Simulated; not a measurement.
# Na2Ge2Al2, PBE: a self-consistent calculation at fixed positions

Program: an electronic-structure code (development build), plane waves with its own PAW datasets. The cell is strained, with displaced atoms. It was generated, and needn't be a real material.

## Input

Lengths are in Å, energies in eV and positions fractional. Keys for the starting density, mixing and convergence are left out.

```yaml
crystal:
  lattice:
    - [4.213442, 0.073366, 0.005933]
    - [0.073366, 4.062187, 0.009582]
    - [0.010583, 0.017091, 7.321153]
  atoms:
    - { symbol: Na, position: [0.228631, 0.25739, 0.611074] }
    - { symbol: Na, position: [0.754578, 0.709183, 0.412616] }
    - { symbol: Ge, position: [0.253229, 0.244017, 0.229555] }
    - { symbol: Ge, position: [0.766974, 0.73106, 0.752254] }
    - { symbol: Al, position: [0.739613, 0.267842, 0.008974] }
    - { symbol: Al, position: [0.231702, 0.757323, 0.993908] }
kpoints:
  mp_grid: { grid: [4, 5, 3], shift: [0.0, 0.5, 0.0] }
magnetization:
  spin_polarized: false
scf:
  occupations: { method: gaussian, width: 0.0656 }
  lower_state_search: "off"
hamiltonian:
  pseudopotentials: { kind: paw }
  xc: pbe
basis:
  ecutwfc: 420
```

## Result

- Free energy: -12638.1082 eV per cell, -2106.3514 eV per atom (its zero depends on the PAW datasets)
- Energy extrapolated to zero smearing: -12638.1059 eV per cell
- Valence electrons: 52
- k-points at the start of the run: 31
- Spin: not polarised

Electrons near each atom are the smooth valence density's integral over a sphere (radii in Å: Na 1.40, Ge 1.40, Al 1.40). The spheres may overlap, only waves up to 11 Å⁻¹ are summed, and the values aren't ionic charges.

| Atom | Electrons |
|---|---|
| Na 1 | 8.35 |
| Na 2 | 8.40 |
| Ge 3 | 12.99 |
| Ge 4 | 12.97 |
| Al 5 | 2.03 |
| Al 6 | 2.03 |

Long-wave Fourier components of the smooth valence density, as the integral over the cell of the density times exp(-iG·r), in electrons:

| h k l | d, Å | Re | Im |
|---|---|---|---|
| 0 0 1 | 7.321 | -7.08 | 1.10 |
| 1 0 0 | 4.211 | 2.28 | 0.00 |
| 0 1 0 | 4.060 | -3.22 | -0.31 |
| 0 0 2 | 3.660 | -14.9 | -3.16 |
| 1 0 1 | 3.655 | -14.0 | 0.00 |
| 1 0 -1 | 3.646 | 12.2 | -3.78 |
| 0 1 1 | 3.558 | -11.3 | -2.55 |
| 0 1 -1 | 3.544 | 14.8 | -0.70 |
| 1 1 0 | 2.976 | -31.5 | -2.35 |
| 1 -1 0 | 2.873 | 30.6 | -3.47 |
| 1 0 2 | 2.767 | -15.1 | 0.98 |
| 1 1 1 | 2.762 | 9.14 | 0.73 |
| 1 0 -2 | 2.759 | 13.9 | 2.15 |
| 1 1 -1 | 2.752 | 9.99 | 2.57 |

This state isn't known to be the ground state.
